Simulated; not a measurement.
# YI3, PBE: a self-consistent calculation at fixed positions

Program: an electronic-structure code (development build), plane waves with its own PAW datasets. The cell is a known structure type with other elements put in, at an estimated volume. It was generated, and needn't be a real material.

## Input

Lengths are in Å, energies in eV and positions fractional. Keys for the starting density, mixing and convergence are left out.

```yaml
crystal:
  lattice:
    - [5.263203, 0.0, 0.0]
    - [0.0, 5.263203, 0.0]
    - [0.0, 0.0, 5.263203]
  atoms:
    - { symbol: "Y", position: [0.0, 0.0, 0.0] }
    - { symbol: I, position: [0.0, 0.5, 0.5] }
    - { symbol: I, position: [0.5, 0.0, 0.5] }
    - { symbol: I, position: [0.5, 0.5, 0.0] }
kpoints:
  mp_grid: { grid: [4, 4, 4], shift: [0.0, 0.0, 0.0] }
magnetization:
  spin_polarized: false
scf:
  occupations: { method: fermi_dirac }
  lower_state_search: "off"
hamiltonian:
  pseudopotentials: { kind: paw }
  xc: pbe
basis:
  ecutwfc: 420
```

## Result

- Free energy: -26389.2145 eV per cell, -6597.3036 eV per atom (its zero depends on the PAW datasets)
- Energy extrapolated to zero smearing: -26389.1848 eV per cell
- Valence electrons: 62
- k-points at the start of the run: 10
- Spin: not polarised

Electrons near each atom are the smooth valence density's integral over a sphere (radii in Å: Y 1.40, I 1.40). The spheres may overlap, only waves up to 11 Å⁻¹ are summed, and the values aren't ionic charges.

| Atom | Electrons |
|---|---|
| Y 1 | 8.43 |
| I 2 | 15.05 |
| I 3 | 15.05 |
| I 4 | 15.05 |

Long-wave Fourier components of the smooth valence density, as its integral over the cell times exp(-iG·r), in electrons:

| h k l | d, Å | Re | Im |
|---|---|---|---|
| 0 0 1 | 5.263 | -6.33 | 0.00 |
| 0 1 0 | 5.263 | -6.33 | 0.00 |
| 1 0 0 | 5.263 | -6.33 | 0.00 |
| 0 1 1 | 3.722 | -5.63 | 0.00 |
| 0 1 -1 | 3.722 | -5.63 | 0.00 |
| 1 0 1 | 3.722 | -5.63 | 0.00 |
| 1 0 -1 | 3.722 | -5.63 | 0.00 |
| 1 1 0 | 3.722 | -5.63 | 0.00 |
| 1 -1 0 | 3.722 | -5.63 | 0.00 |
| 1 1 1 | 3.039 | 35.9 | 0.00 |
| 1 1 -1 | 3.039 | 35.9 | 0.00 |
| 1 -1 1 | 3.039 | 35.9 | 0.00 |
| 1 -1 -1 | 3.039 | 35.9 | 0.00 |
| 0 0 2 | 2.632 | 31.2 | 0.00 |

This state isn't known to be the ground state.
